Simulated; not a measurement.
# C4H8Cl4F4Sc4Ge4Au4, r2SCAN: a self-consistent calculation at fixed positions

Program: an electronic-structure code (development build), plane waves with its own PAW datasets. The cell is a stack of two films. It was generated, and needn't be a real material.

## Input

Lengths are in Å, energies in eV and positions fractional. Keys for the starting density, mixing and convergence are left out.

```yaml
crystal:
  lattice:
    - [4.126044, 0.006216, -0.006863]
    - [-0.010007, -6.643809, 0.006661]
    - [-0.028313, -0.017068, 16.979122]
  atoms:
    - { symbol: C, position: [0.831078, 0.267257, 0.093979] }
    - { symbol: C, position: [0.812461, 0.04713, 0.360056] }
    - { symbol: C, position: [0.318196, 0.816084, 0.172822] }
    - { symbol: C, position: [0.305801, 0.58422, 0.440668] }
    - { symbol: H, position: [0.569438, 0.235939, 0.079937] }
    - { symbol: H, position: [0.582377, 0.007374, 0.350291] }
    - { symbol: H, position: [0.054926, 0.848928, 0.186938] }
    - { symbol: H, position: [0.059927, 0.609756, 0.454478] }
    - { symbol: H, position: [0.870856, 0.296149, 0.15049] }
    - { symbol: H, position: [0.83668, 0.053605, 0.416108] }
    - { symbol: H, position: [0.339318, 0.786281, 0.112424] }
    - { symbol: H, position: [0.386318, 0.56769, 0.38242] }
    - { symbol: Cl, position: [0.970728, 0.479242, 0.040254] }
    - { symbol: Cl, position: [0.957786, 0.240029, 0.308607] }
    - { symbol: Cl, position: [0.448167, 0.599857, 0.223559] }
    - { symbol: Cl, position: [0.455947, 0.378314, 0.490665] }
    - { symbol: F, position: [0.992566, 0.101702, 0.073592] }
    - { symbol: F, position: [0.984053, 0.884827, 0.337275] }
    - { symbol: F, position: [0.509804, 0.972002, 0.1919] }
    - { symbol: F, position: [0.513548, 0.747354, 0.46583] }
    - { symbol: Sc, position: [0.523452, 0.189866, 0.586926] }
    - { symbol: Sc, position: [0.009365, 0.190168, 0.81679] }
    - { symbol: Sc, position: [0.542054, 0.709703, 0.59512] }
    - { symbol: Sc, position: [0.033473, 0.701566, 0.812672] }
    - { symbol: Ge, position: [0.024582, 0.487098, 0.673707] }
    - { symbol: Ge, position: [0.526991, 0.48294, 0.890215] }
    - { symbol: Ge, position: [0.528924, 0.987415, 0.741419] }
    - { symbol: Ge, position: [0.044259, 0.967282, 0.959691] }
    - { symbol: Au, position: [0.023752, 0.883166, 0.668186] }
    - { symbol: Au, position: [0.553309, 0.88522, 0.887243] }
    - { symbol: Au, position: [0.542622, 0.374156, 0.741966] }
    - { symbol: Au, position: [0.029394, 0.384651, 0.957658] }
kpoints:
  mp_grid: { grid: [4, 3, 1], shift: [0.5, 0.5, 0.0] }
magnetization:
  spin_polarized: false
scf:
  occupations: { method: fermi_dirac }
  lower_state_search: "off"
hamiltonian:
  pseudopotentials: { kind: paw }
  xc: r2scan
basis:
  ecutwfc: 500
```

## Result

- Free energy: -87120.2039 eV per cell, -2722.5064 eV per atom (its zero depends on the PAW datasets)
- Energy extrapolated to zero smearing: -87120.0757 eV per cell
- Valence electrons: 256
- k-points at the start of the run: 6
- Spin: not polarised

Electrons near each atom are the smooth valence density's integral over a sphere (radii in Å: C 1.06, H 0.66, Cl 1.28, F 0.96, Sc 1.40, Ge 1.40, Au 1.40). The spheres may overlap, only waves up to 11 Å⁻¹ are summed, and the values aren't ionic charges.

| Atom | Electrons |
|---|---|
| C 1 | 5.03 |
| C 2 | 5.25 |
| C 3 | 4.88 |
| C 4 | 4.72 |
| H 5 | 0.85 |
| H 6 | 1.02 |
| H 7 | 0.83 |
| H 8 | 0.92 |
| H 9 | 1.03 |
| H 10 | 1.09 |
| H 11 | 0.94 |
| H 12 | 0.94 |
| Cl 13 | 9.53 |
| Cl 14 | 6.51 |
| Cl 15 | 6.39 |
| Cl 16 | 6.78 |
| F 17 | 6.94 |
| F 18 | 6.89 |
| F 19 | 6.88 |
| F 20 | 6.83 |
| Sc 21 | 9.82 |
| Sc 22 | 9.73 |
| Sc 23 | 9.61 |
| Sc 24 | 9.68 |
| Ge 25 | 13.27 |
| Ge 26 | 13.30 |
| Ge 27 | 13.37 |
| Ge 28 | 13.11 |
| Au 29 | 18.20 |
| Au 30 | 18.22 |
| Au 31 | 18.27 |
| Au 32 | 19.67 |

Long-wave Fourier components of the smooth valence density, as its integral over the cell times exp(-iG·r), in electrons:

| h k l | d, Å | Re | Im |
|---|---|---|---|
| 0 0 1 | 16.979 | 24.7 | 74.4 |
| 0 0 2 | 8.489 | -15.9 | 11.3 |
| 0 1 0 | 6.644 | 6.34 | 2.82 |
| 0 1 1 | 6.191 | 2.20 | -22.7 |
| 0 1 -1 | 6.183 | 1.97 | -6.21 |
| 0 0 3 | 5.660 | 18.7 | 9.85 |
| 0 1 2 | 5.237 | -14.7 | -6.31 |
| 0 1 -2 | 5.227 | -10.8 | -4.95 |
| 0 1 3 | 4.313 | -10.4 | -9.67 |
| 0 1 -3 | 4.304 | 19.1 | -10.5 |
| 0 0 4 | 4.245 | -6.24 | 31.2 |
| 1 0 0 | 4.126 | 1.49 | 5.25 |
| 1 0 -1 | 4.012 | 29.5 | 8.20 |
| 1 0 1 | 4.006 | 21.9 | -7.73 |

This state isn't known to be the ground state.
